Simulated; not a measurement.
# Bi2K2S4, PBE: a self-consistent calculation at fixed positions

Program: an electronic-structure code (development build), plane waves with its own PAW datasets. The cell is strained, with displaced atoms. It was generated, and needn't be a real material.

## Input

Lengths are in Å, energies in eV and positions fractional. Keys for the starting density, mixing and convergence are left out.

```yaml
crystal:
  lattice:
    - [6.24388, 3.604543, 0.010934]
    - [-2.092285, 3.623582, 0.032578]
    - [-0.013804, -2.356601, 7.384092]
  atoms:
    - { symbol: Bi, position: [0.054502, 0.140533, 0.08361] }
    - { symbol: Bi, position: [0.483593, 0.460435, 0.998188] }
    - { symbol: K, position: [0.244144, 0.750358, 0.548743] }
    - { symbol: K, position: [0.753798, 0.287356, 0.527562] }
    - { symbol: S, position: [0.345555, 0.080311, 0.209302] }
    - { symbol: S, position: [0.904414, 0.567154, 0.237367] }
    - { symbol: S, position: [0.121912, 0.32445, 0.77867] }
    - { symbol: S, position: [0.667798, 0.844062, 0.793823] }
kpoints:
  mp_grid: { grid: [3, 5, 3], shift: [0.0, 0.5, 0.0] }
magnetization:
  spin_polarized: false
scf:
  occupations: { method: fermi_dirac, width: 0.0683 }
  lower_state_search: "off"
hamiltonian:
  pseudopotentials: { kind: paw }
  xc: pbe
basis:
  ecutwfc: 420
```

## Result

- Free energy: -31480.1817 eV per cell, -3935.0227 eV per atom (its zero depends on the PAW datasets)
- Energy extrapolated to zero smearing: -31480.1816 eV per cell
- Valence electrons: 72
- k-points at the start of the run: 23
- Spin: not polarised

Electrons near each atom are the smooth valence density's integral over a sphere (radii in Å: Bi 1.40, K 1.40, S 1.32). The spheres may overlap, only waves up to 11 Å⁻¹ are summed, and the values aren't ionic charges.

| Atom | Electrons |
|---|---|
| Bi 1 | 13.12 |
| Bi 2 | 12.54 |
| K 3 | 7.89 |
| K 4 | 7.88 |
| S 5 | 5.54 |
| S 6 | 5.47 |
| S 7 | 5.25 |
| S 8 | 5.16 |

Long-wave Fourier components of the smooth valence density, as the integral over the cell of the density times exp(-iG·r), in electrons:

| h k l | d, Å | Re | Im |
|---|---|---|---|
| 0 0 1 | 7.402 | 13.4 | -2.61 |
| 1 0 0 | 7.120 | 2.48 | -6.09 |
| 1 0 -1 | 5.589 | 0.01 | 0.80 |
| 1 0 1 | 4.770 | -5.33 | -10.3 |
| 0 1 0 | 4.043 | -4.48 | -10.5 |
| 0 1 -1 | 4.010 | 2.85 | -6.33 |
| 0 0 2 | 3.701 | 11.5 | -12.6 |
| 1 -1 0 | 3.579 | 5.92 | 1.84 |
| 1 1 -1 | 3.563 | 3.12 | -4.67 |
| 2 0 0 | 3.560 | 2.95 | -4.05 |
| 1 0 -2 | 3.518 | -0.61 | 5.79 |
| 1 1 0 | 3.456 | 10.1 | -9.48 |
| 1 -1 1 | 3.429 | 17.4 | 2.32 |
| 2 0 -1 | 3.425 | 15.7 | 4.31 |

This state isn't known to be the ground state.
